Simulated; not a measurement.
# Si4Co4Dy2, r2SCAN: a self-consistent calculation at fixed positions

Program: an electronic-structure code (development build), plane waves with its own PAW datasets. The cell is disordered. It was generated, and needn't be a real material.

## Input

Lengths are in Å, energies in eV and positions fractional. Keys for the starting density, mixing and convergence are left out.

```yaml
crystal:
  lattice:
    - [5.988639, 0.986452, 0.519523]
    - [0.203585, 4.569146, -0.562453]
    - [2.008877, -0.138097, 5.720494]
  atoms:
    - { symbol: Si, position: [0.521192, 0.742358, 0.128064] }
    - { symbol: Si, position: [0.400367, 0.565839, 0.460044] }
    - { symbol: Si, position: [0.910662, 0.628402, 0.366869] }
    - { symbol: Si, position: [0.941903, 0.613877, 0.716624] }
    - { symbol: Co, position: [0.562591, 0.631493, 0.736178] }
    - { symbol: Co, position: [0.137562, 0.69248, 0.965428] }
    - { symbol: Co, position: [0.764832, 0.109402, 0.597287] }
    - { symbol: Co, position: [0.287632, 0.304471, 0.121599] }
    - { symbol: Dy, position: [0.284035, 0.128298, 0.675094] }
    - { symbol: Dy, position: [0.757597, 0.174181, 0.07701] }
kpoints:
  mp_grid: { grid: [4, 4, 4], shift: [0.5, 0.0, 0.5] }
magnetization:
  spin_polarized: false
scf:
  occupations: { method: fermi_dirac }
  lower_state_search: standard
hamiltonian:
  pseudopotentials: { kind: paw }
  xc: r2scan
basis:
  ecutwfc: 500
```

## Result

- Free energy: -44306.5317 eV per cell, -4430.6532 eV per atom (its zero depends on the PAW datasets)
- Energy extrapolated to zero smearing: -44306.1745 eV per cell
- Valence electrons: 124
- k-points at the start of the run: 32
- Spin: not polarised

Electrons near each atom are the smooth valence density's integral over a sphere (radii in Å: Si 1.40, Co 1.39, Dy 1.40). The spheres may overlap, only waves up to 11 Å⁻¹ are summed, and the values aren't ionic charges.

| Atom | Electrons |
|---|---|
| Si 1 | 3.75 |
| Si 2 | 3.98 |
| Si 3 | 3.78 |
| Si 4 | 3.91 |
| Co 5 | 17.32 |
| Co 6 | 17.05 |
| Co 7 | 16.68 |
| Co 8 | 16.77 |
| Dy 9 | 18.24 |
| Dy 10 | 18.21 |

Long-wave Fourier components of the smooth valence density, as its integral over the cell times exp(-iG·r), in electrons:

| h k l | d, Å | Re | Im |
|---|---|---|---|
| 0 0 1 | 5.411 | 16.3 | 22.0 |
| 1 0 0 | 5.373 | -9.28 | -3.95 |
| 1 0 1 | 5.085 | 7.64 | -21.2 |
| 0 1 0 | 4.406 | 3.95 | -17.6 |
| 1 1 0 | 3.967 | 8.70 | 15.1 |
| 0 1 -1 | 3.867 | 0.23 | -2.64 |
| 1 1 1 | 3.403 | 23.6 | 19.1 |
| 1 -1 1 | 3.261 | -6.94 | 6.28 |
| 1 0 -1 | 3.180 | 8.62 | -3.44 |
| 0 1 1 | 3.095 | -24.0 | 6.79 |
| 1 -1 0 | 3.032 | 1.28 | 8.71 |
| 1 1 -1 | 3.028 | -11.0 | 13.4 |
| 1 0 2 | 3.001 | 24.4 | 13.9 |
| 2 0 1 | 2.982 | 3.50 | -8.28 |

This state isn't known to be the ground state.
